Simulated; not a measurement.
# MgSMn2Br4, r2SCAN: a self-consistent calculation at fixed positions

Program: an electronic-structure code (development build), plane waves with its own PAW datasets. The cell is a stack of two films. It was generated, and needn't be a real material.

## Input

Lengths are in Å, energies in eV and positions fractional. Keys for the starting density, mixing and convergence are left out.

```yaml
crystal:
  lattice:
    - [3.640835, -0.029722, -0.038231]
    - [1.794678, 3.135568, -0.001149]
    - [-0.169995, 0.092248, 16.384587]
  atoms:
    - { symbol: Mg, position: [0.804759, 0.849205, 0.038972] }
    - { symbol: S, position: [0.471162, 0.505215, 0.126559] }
    - { symbol: Mn, position: [0.400252, 0.608539, 0.391987] }
    - { symbol: Mn, position: [0.354794, 0.607731, 0.775698] }
    - { symbol: Br, position: [0.015428, 0.254065, 0.478169] }
    - { symbol: Br, position: [0.013021, 0.272278, 0.866535] }
    - { symbol: Br, position: [0.734902, 0.911405, 0.29364] }
    - { symbol: Br, position: [0.754461, 0.881593, 0.675263] }
kpoints:
  mp_grid: { grid: [6, 6, 2], shift: [0.0, 0.5, 0.5] }
magnetization:
  spin_polarized: false
scf:
  occupations: { method: fermi_dirac }
  lower_state_search: "off"
hamiltonian:
  pseudopotentials: { kind: paw }
  xc: r2scan
basis:
  ecutwfc: 500
```

## Result

- Free energy: -21813.2719 eV per cell, -2726.6590 eV per atom (its zero depends on the PAW datasets)
- Energy extrapolated to zero smearing: -21813.0696 eV per cell
- Valence electrons: 74
- k-points at the start of the run: 36
- Spin: not polarised

Electrons near each atom are the smooth valence density's integral over a sphere (radii in Å: Mg 1.40, S 1.32, Mn 1.40, Br 1.40). The spheres may overlap, only waves up to 11 Å⁻¹ are summed, and the values aren't ionic charges.

| Atom | Electrons |
|---|---|
| Mg 1 | 8.83 |
| S 2 | 5.22 |
| Mn 3 | 14.24 |
| Mn 4 | 14.19 |
| Br 5 | 6.18 |
| Br 6 | 6.18 |
| Br 7 | 6.08 |
| Br 8 | 6.10 |

Long-wave Fourier components of the smooth valence density, as its integral over the cell times exp(-iG·r), in electrons:

| h k l | d, Å | Re | Im |
|---|---|---|---|
| 0 0 1 | 16.381 | -2.63 | 2.35 |
| 0 0 2 | 8.191 | -6.04 | 14.4 |
| 0 0 3 | 5.460 | 2.57 | -28.9 |
| 0 0 4 | 4.095 | -0.96 | -7.28 |
| 0 0 5 | 3.276 | 8.81 | -2.45 |
| 1 0 0 | 3.174 | -9.60 | -2.84 |
| 0 1 0 | 3.150 | -10.9 | 16.9 |
| 1 0 -1 | 3.130 | -0.96 | 4.97 |
| 1 1 0 | 3.130 | 14.9 | 6.88 |
| 1 0 1 | 3.102 | 11.1 | 10.0 |
| 0 1 1 | 3.100 | 5.78 | -1.67 |
| 0 1 -1 | 3.087 | 4.58 | 4.01 |
| 1 1 -1 | 3.081 | -8.11 | 3.99 |
| 1 1 1 | 3.067 | -6.28 | 8.30 |

This state isn't known to be the ground state.
